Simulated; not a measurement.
# Pb2O2Yb6, PBE: a self-consistent calculation at fixed positions

Program: an electronic-structure code (development build), plane waves with its own PAW datasets. The cell matches entry 1535983 of the Crystallography Open Database, at 0.974 times its volume per atom.

## Input

Lengths are in Å, energies in eV and positions fractional. Keys for the starting density, mixing and convergence are left out.

```yaml
crystal:
  lattice:
    - [4.81542994, 0.0, 4.81542994]
    - [0.0, 4.81542994, 0.0]
    - [4.81542994, 0.0, -4.81542994]
  atoms:
    - { symbol: Pb, position: [0.0, 0.0, 0.0] }
    - { symbol: Pb, position: [0.5, 0.0, 0.5] }
    - { symbol: O, position: [0.0, 0.5, 0.5] }
    - { symbol: O, position: [0.5, 0.5, 0.0] }
    - { symbol: Yb, position: [0.25, 0.5, 0.75] }
    - { symbol: Yb, position: [0.75, 0.5, 0.25] }
    - { symbol: Yb, position: [0.0, 0.0, 0.5] }
    - { symbol: Yb, position: [0.5, 0.0, 0.0] }
    - { symbol: Yb, position: [0.25, 0.5, 0.25] }
    - { symbol: Yb, position: [0.75, 0.5, 0.75] }
kpoints:
  mp_grid: { grid: [3, 4, 3], shift: [0.0, 0.5, 0.0] }
magnetization:
  spin_polarized: true
scf:
  occupations: { method: fermi_dirac, width: 0.0546 }
hamiltonian:
  pseudopotentials: { kind: paw }
  xc: pbe
basis:
  ecutwfc: 420
```

## Result

- Free energy: -107727.4536 eV per cell, -10772.7454 eV per atom (its zero depends on the PAW datasets)
- Energy extrapolated to zero smearing: -107727.4250 eV per cell
- Valence electrons: 184
- k-points at the start of the run: 6
- Spin: collinear, with every site's spin moment under 0.01 μB

Electrons near each atom are the smooth valence density's integral over a sphere (radii in Å: Pb 1.40, O 0.95, Yb 1.40). The spheres may overlap, only waves up to 11 Å⁻¹ are summed, and the values aren't ionic charges.

| Atom | Electrons |
|---|---|
| Pb 1 | 12.18 |
| Pb 2 | 12.18 |
| O 3 | 5.67 |
| O 4 | 5.67 |
| Yb 5 | 22.14 |
| Yb 6 | 22.14 |
| Yb 7 | 22.13 |
| Yb 8 | 22.13 |
| Yb 9 | 22.14 |
| Yb 10 | 22.14 |

Long-wave Fourier components of the smooth valence density, as its integral over the cell times exp(-iG·r), in electrons:

| h k l | d, Å | Re | Im |
|---|---|---|---|
| 0 1 0 | 4.815 | -29.5 | 0.00 |
| 1 0 1 | 4.815 | -29.5 | 0.00 |
| 1 0 -1 | 4.815 | -29.5 | 0.00 |
| 2 0 0 | 3.405 | -8.65 | 0.00 |
| 0 0 2 | 3.405 | -8.65 | 0.00 |
| 1 1 1 | 3.405 | -8.65 | 0.00 |
| 1 1 -1 | 3.405 | -8.65 | 0.00 |
| 1 -1 1 | 3.405 | -8.65 | 0.00 |
| 1 -1 -1 | 3.405 | -8.65 | 0.00 |
| 0 1 2 | 2.780 | 99.4 | 0.00 |
| 0 1 -2 | 2.780 | 99.4 | 0.00 |
| 2 1 0 | 2.780 | 99.4 | 0.00 |
| 2 -1 0 | 2.780 | 99.4 | 0.00 |
| 0 2 0 | 2.408 | 104 | 0.00 |

This state isn't known to be the ground state.
